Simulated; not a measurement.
# Co4Sn4H4, PBE: a self-consistent calculation at fixed positions

Program: an electronic-structure code (development build), plane waves with its own PAW datasets. The cell is disordered. It was generated, and needn't be a real material.

## Input

Lengths are in Å, energies in eV and positions fractional. Keys for the starting density, mixing and convergence are left out.

```yaml
crystal:
  lattice:
    - [4.703081, -0.241331, -0.102072]
    - [0.189104, 6.544409, -0.037637]
    - [-0.679492, -0.306938, 6.639106]
  atoms:
    - { symbol: Co, position: [0.198684, 0.099611, 0.775955] }
    - { symbol: Co, position: [0.903299, 0.722917, 0.734802] }
    - { symbol: Co, position: [0.092841, 0.43691, 0.0161] }
    - { symbol: Co, position: [0.731347, 0.09305, 0.003742] }
    - { symbol: Sn, position: [0.164714, 0.469282, 0.450747] }
    - { symbol: Sn, position: [0.227047, 0.946621, 0.279304] }
    - { symbol: Sn, position: [0.664558, 0.212369, 0.556381] }
    - { symbol: Sn, position: [0.611661, 0.67379, 0.083624] }
    - { symbol: H, position: [0.948231, 0.948737, 0.521688] }
    - { symbol: H, position: [0.4251, 0.867099, 0.629299] }
    - { symbol: H, position: [0.919979, 0.196764, 0.298163] }
    - { symbol: H, position: [0.659016, 0.854305, 0.482689] }
kpoints:
  mp_grid: { grid: [4, 3, 3], shift: [0.0, 0.0, 0.0] }
magnetization:
  spin_polarized: false
scf:
  occupations: { method: fermi_dirac }
  lower_state_search: "off"
hamiltonian:
  pseudopotentials: { kind: paw }
  xc: pbe
basis:
  ecutwfc: 420
```

## Result

- Free energy: -44654.3828 eV per cell, -3721.1986 eV per atom (its zero depends on the PAW datasets)
- Energy extrapolated to zero smearing: -44654.0812 eV per cell
- Valence electrons: 128
- k-points at the start of the run: 19
- Spin: not polarised

Electrons near each atom are the smooth valence density's integral over a sphere (radii in Å: Co 1.39, Sn 1.40, H 0.66). The spheres may overlap, only waves up to 11 Å⁻¹ are summed, and the values aren't ionic charges.

| Atom | Electrons |
|---|---|
| Co 1 | 16.16 |
| Co 2 | 16.07 |
| Co 3 | 16.12 |
| Co 4 | 16.08 |
| Sn 5 | 12.11 |
| Sn 6 | 12.11 |
| Sn 7 | 12.16 |
| Sn 8 | 12.08 |
| H 9 | 0.57 |
| H 10 | 0.51 |
| H 11 | 0.58 |
| H 12 | 0.54 |

Long-wave Fourier components of the smooth valence density, as its integral over the cell times exp(-iG·r), in electrons:

| h k l | d, Å | Re | Im |
|---|---|---|---|
| 0 0 1 | 6.621 | 15.3 | 11.7 |
| 0 1 0 | 6.535 | 7.81 | -7.05 |
| 0 1 -1 | 4.791 | -2.72 | -5.46 |
| 1 0 0 | 4.674 | 21.1 | -1.81 |
| 0 1 1 | 4.522 | 4.07 | 8.76 |
| 1 0 -1 | 4.059 | 9.47 | -2.83 |
| 1 -1 0 | 3.855 | -4.80 | 3.64 |
| 1 1 0 | 3.750 | -18.2 | 6.92 |
| 1 0 1 | 3.616 | -3.19 | 22.1 |
| 1 1 -1 | 3.464 | -0.72 | 4.71 |
| 1 -1 -1 | 3.433 | -15.0 | 6.69 |
| 0 0 2 | 3.311 | 11.3 | -6.97 |
| 0 2 0 | 3.267 | 8.00 | -20.6 |
| 1 -1 1 | 3.239 | 20.7 | 30.9 |

This state isn't known to be the ground state.
